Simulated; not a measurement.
# Ge4Pt4Se4, r2SCAN: a self-consistent calculation at fixed positions

Program: an electronic-structure code (development build), plane waves with its own PAW datasets. The cell matches entry 2106920 of the Crystallography Open Database, at 1.038 times its volume per atom.

## Input

Lengths are in Å, energies in eV and positions fractional. Keys for the starting density, mixing and convergence are left out.

```yaml
crystal:
  lattice:
    - [6.090377, 0.0, 0.0]
    - [0.0, 6.148091, 0.0]
    - [0.0, 0.0, 6.067089]
  atoms:
    - { symbol: Ge, position: [0.3833, 0.1364, 0.6168] }
    - { symbol: Ge, position: [0.6167, 0.8636, 0.1168] }
    - { symbol: Ge, position: [0.1167, 0.1364, 0.1168] }
    - { symbol: Ge, position: [0.8833, 0.8636, 0.6168] }
    - { symbol: Pt, position: [0.0086, 0.742, 0.0] }
    - { symbol: Pt, position: [0.9914, 0.258, 0.5] }
    - { symbol: Pt, position: [0.4914, 0.742, 0.5] }
    - { symbol: Pt, position: [0.5086, 0.258, 0.0] }
    - { symbol: Se, position: [0.6198, 0.3759, 0.382] }
    - { symbol: Se, position: [0.3802, 0.6241, 0.882] }
    - { symbol: Se, position: [0.8802, 0.3759, 0.882] }
    - { symbol: Se, position: [0.1198, 0.6241, 0.382] }
kpoints:
  mp_grid: { grid: [3, 3, 3], shift: [0.0, 0.0, 0.0] }
magnetization:
  spin_polarized: false
scf:
  occupations: { method: fermi_dirac }
  lower_state_search: "off"
hamiltonian:
  pseudopotentials: { kind: paw }
  xc: r2scan
basis:
  ecutwfc: 500
```

## Result

- Free energy: -89277.5808 eV per cell, -7439.7984 eV per atom (its zero depends on the PAW datasets)
- Energy extrapolated to zero smearing: -89277.5695 eV per cell
- Valence electrons: 192
- k-points at the start of the run: 8
- Spin: not polarised

Electrons near each atom are the smooth valence density's integral over a sphere (radii in Å: Ge 1.40, Pt 1.40, Se 1.40). The spheres may overlap, only waves up to 11 Å⁻¹ are summed, and the values aren't ionic charges.

| Atom | Electrons |
|---|---|
| Ge 1 | 12.90 |
| Ge 2 | 12.90 |
| Ge 3 | 12.90 |
| Ge 4 | 12.90 |
| Pt 5 | 17.19 |
| Pt 6 | 17.19 |
| Pt 7 | 17.19 |
| Pt 8 | 17.19 |
| Se 9 | 15.26 |
| Se 10 | 15.26 |
| Se 11 | 15.26 |
| Se 12 | 15.26 |

Long-wave Fourier components of the smooth valence density, as its integral over the cell times exp(-iG·r), in electrons:

| h k l | d, Å | Re | Im |
|---|---|---|---|
| 0 1 0 | 6.148 | -11.1 | 0.00 |
| 1 1 0 | 4.327 | 4.91 | 0.00 |
| 1 -1 0 | 4.327 | -4.91 | 0.00 |
| 1 1 1 | 3.523 | 0.71 | 13.9 |
| 1 1 -1 | 3.523 | -0.71 | 13.9 |
| 1 -1 1 | 3.523 | -0.71 | -13.9 |
| 1 -1 -1 | 3.523 | 0.71 | -13.9 |
| 0 2 0 | 3.074 | -49.3 | 0.00 |
| 2 0 0 | 3.045 | 50.8 | 0.00 |
| 0 0 2 | 3.034 | 51.8 | 5.10 |
| 1 2 0 | 2.744 | -52.3 | 0.00 |
| 1 -2 0 | 2.744 | 52.3 | 0.00 |
| 2 1 0 | 2.729 | -1.22 | 0.00 |
| 2 -1 0 | 2.729 | -1.22 | 0.00 |

This state isn't known to be the ground state.
